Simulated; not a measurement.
# Cu2Br2N2H6, r2SCAN with spin-orbit coupling: a self-consistent calculation at fixed positions

Program: an electronic-structure code (development build), plane waves with its own PAW datasets. The cell is a known structure type with other elements put in, then strained and with its atoms displaced. It was generated, and needn't be a real material.

## Input

Lengths are in Å, energies in eV and positions fractional. Keys for the starting density, mixing and convergence are left out.

```yaml
crystal:
  lattice:
    - [4.03175, -0.006472, 0.012451]
    - [-0.009065, 5.575002, -0.008215]
    - [-0.834093, -0.007998, 6.442225]
  atoms:
    - { symbol: Cu, position: [0.675332, 0.251874, 0.033933] }
    - { symbol: Cu, position: [0.33679, 0.750042, 0.962329] }
    - { symbol: Br, position: [0.043219, 0.252646, 0.766328] }
    - { symbol: Br, position: [0.961706, 0.750489, 0.230266] }
    - { symbol: "N", position: [0.461357, 0.245441, 0.320864] }
    - { symbol: "N", position: [0.531007, 0.742289, 0.684585] }
    - { symbol: H, position: [0.630268, 0.248794, 0.436605] }
    - { symbol: H, position: [0.37131, 0.746851, 0.568444] }
    - { symbol: H, position: [0.341834, 0.398437, 0.316377] }
    - { symbol: H, position: [0.677678, 0.893034, 0.68856] }
    - { symbol: H, position: [0.656811, 0.601856, 0.689249] }
    - { symbol: H, position: [0.326725, 0.098334, 0.315165] }
kpoints:
  mp_grid: { grid: [5, 3, 3], shift: [0.5, 0.0, 0.5] }
magnetization:
  noncollinear: true
  spin_orbit: true
scf:
  occupations: { method: fermi_dirac }
hamiltonian:
  pseudopotentials: { kind: paw_fr }
  xc: r2scan
basis:
  ecutwfc: 500
```

## Result

- Free energy: -19706.9750 eV per cell, -1642.2479 eV per atom (its zero depends on the PAW datasets)
- Energy extrapolated to zero smearing: -19706.9750 eV per cell
- Valence electrons: 68
- k-points at the start of the run: 23
- Spin: spinor wavefunctions, with every site's spin moment under 0.01 μB

Electrons near each atom are the smooth valence density's integral over a sphere (radii in Å: Cu 1.40, Br 1.40, N 1.02, H 0.66). The spheres may overlap, only waves up to 11 Å⁻¹ are summed, and the values aren't ionic charges.

| Atom | Electrons |
|---|---|
| Cu 1 | 18.24 |
| Cu 2 | 18.31 |
| Br 3 | 6.13 |
| Br 4 | 6.13 |
| N 5 | 5.63 |
| N 6 | 5.67 |
| H 7 | 1.10 |
| H 8 | 1.14 |
| H 9 | 1.03 |
| H 10 | 0.94 |
| H 11 | 1.14 |
| H 12 | 1.02 |

Long-wave Fourier components of the smooth valence density, as its integral over the cell times exp(-iG·r), in electrons:

| h k l | d, Å | Re | Im |
|---|---|---|---|
| 0 0 1 | 6.445 | 29.3 | 0.53 |
| 0 1 0 | 5.575 | -0.38 | 0.02 |
| 0 1 -1 | 4.222 | 7.99 | 0.54 |
| 0 1 1 | 4.210 | -8.30 | -0.21 |
| 1 0 0 | 4.000 | -17.7 | 0.29 |
| 1 0 -1 | 3.607 | -14.4 | 1.30 |
| 1 -1 0 | 3.256 | -22.5 | 0.82 |
| 1 1 0 | 3.244 | 22.9 | -1.22 |
| 1 0 1 | 3.222 | -4.79 | 0.22 |
| 0 0 2 | 3.222 | 15.1 | 0.70 |
| 1 -1 -1 | 3.031 | -9.04 | 0.82 |
| 1 1 -1 | 3.026 | 9.20 | -1.49 |
| 1 -1 1 | 2.795 | -39.0 | 0.78 |
| 0 1 -2 | 2.793 | 4.42 | -0.78 |

This state isn't known to be the ground state.
